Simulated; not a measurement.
# Nb2S2C, B3LYP: a self-consistent calculation at fixed positions

Program: an electronic-structure code (development build), plane waves with its own PAW datasets. The cell matches entry 1532143 of the Crystallography Open Database, at 1.020 times its volume per atom.

## Input

Lengths are in Å, energies in eV and positions fractional. Keys for the starting density, mixing and convergence are left out.

```yaml
crystal:
  lattice:
    - [1.647722, 2.853931, 0.0]
    - [-1.647722, 2.853931, 0.0]
    - [0.0, -1.902621, 8.543926]
  atoms:
    - { symbol: Nb, position: [0.374, 0.374, 0.122], spin: 1.0 }
    - { symbol: Nb, position: [0.626, 0.626, 0.878], spin: 1.0 }
    - { symbol: S, position: [0.23, 0.23, 0.69] }
    - { symbol: S, position: [0.77, 0.77, 0.31] }
    - { symbol: C, position: [0.0, 0.0, 0.0] }
kpoints:
  mp_grid: { grid: [4, 4, 1], shift: [0, 0, 0] }
magnetization:
  spin_polarized: true
scf:
  occupations: { method: fermi_dirac, width: 0.1013 }
hamiltonian:
  pseudopotentials: { kind: paw }
  xc: b3lyp
basis:
  ecutwfc: 420
```

## Result

The hybrid ran on the mesh above. Its free energy and density were then corrected to a 6×6×2 mesh, by adding the change that a BLYP run showed between the two meshes.

- Free energy: -11196.7976 eV per cell, -2239.3595 eV per atom (its zero depends on the PAW datasets)
- Valence electrons: 42
- k-points at the start of the run: 7
- Spin: collinear
- Total spin moment of the cell: about 0.1 μB

Electrons near each atom are the smooth valence density's integral over a sphere (radii in Å: Nb 1.40, S 1.32, C 1.06). The spheres may overlap, only waves up to 11 Å⁻¹ are summed, and the values aren't ionic charges. The spin moments are the program's own, from other spheres that don't overlap.

| Atom | Electrons | Spin moment, μB |
|---|---|---|
| Nb 1 | 11.77 | 0.01 |
| Nb 2 | 11.77 | 0.01 |
| S 3 | 5.45 | 0.02 |
| S 4 | 5.45 | 0.02 |
| C 5 | 4.23 | 0.02 |

Long-wave Fourier components of the smooth valence density, as its integral over the cell times exp(-iG·r), in electrons:

| h k l | d, Å | Re | Im |
|---|---|---|---|
| 0 0 1 | 8.544 | 16.7 | 0.00 |
| 0 0 2 | 4.272 | -1.96 | 0.00 |
| 0 0 3 | 2.848 | -1.83 | 0.00 |
| 0 1 0 | 2.836 | -6.01 | 0.00 |
| 1 1 -1 | 2.836 | -6.01 | 0.00 |
| 1 0 0 | 2.836 | -6.01 | 0.00 |
| 0 1 -1 | 2.786 | -2.41 | 0.00 |
| 1 1 0 | 2.786 | -2.41 | 0.00 |
| 1 0 -1 | 2.786 | -2.41 | 0.00 |
| 0 1 1 | 2.607 | -5.72 | 0.00 |
| 1 0 1 | 2.607 | -5.72 | 0.00 |
| 1 1 -2 | 2.607 | -5.73 | 0.00 |
| 0 1 -2 | 2.494 | 11.3 | 0.00 |
| 1 1 1 | 2.494 | 11.3 | 0.00 |

This state isn't known to be the ground state.
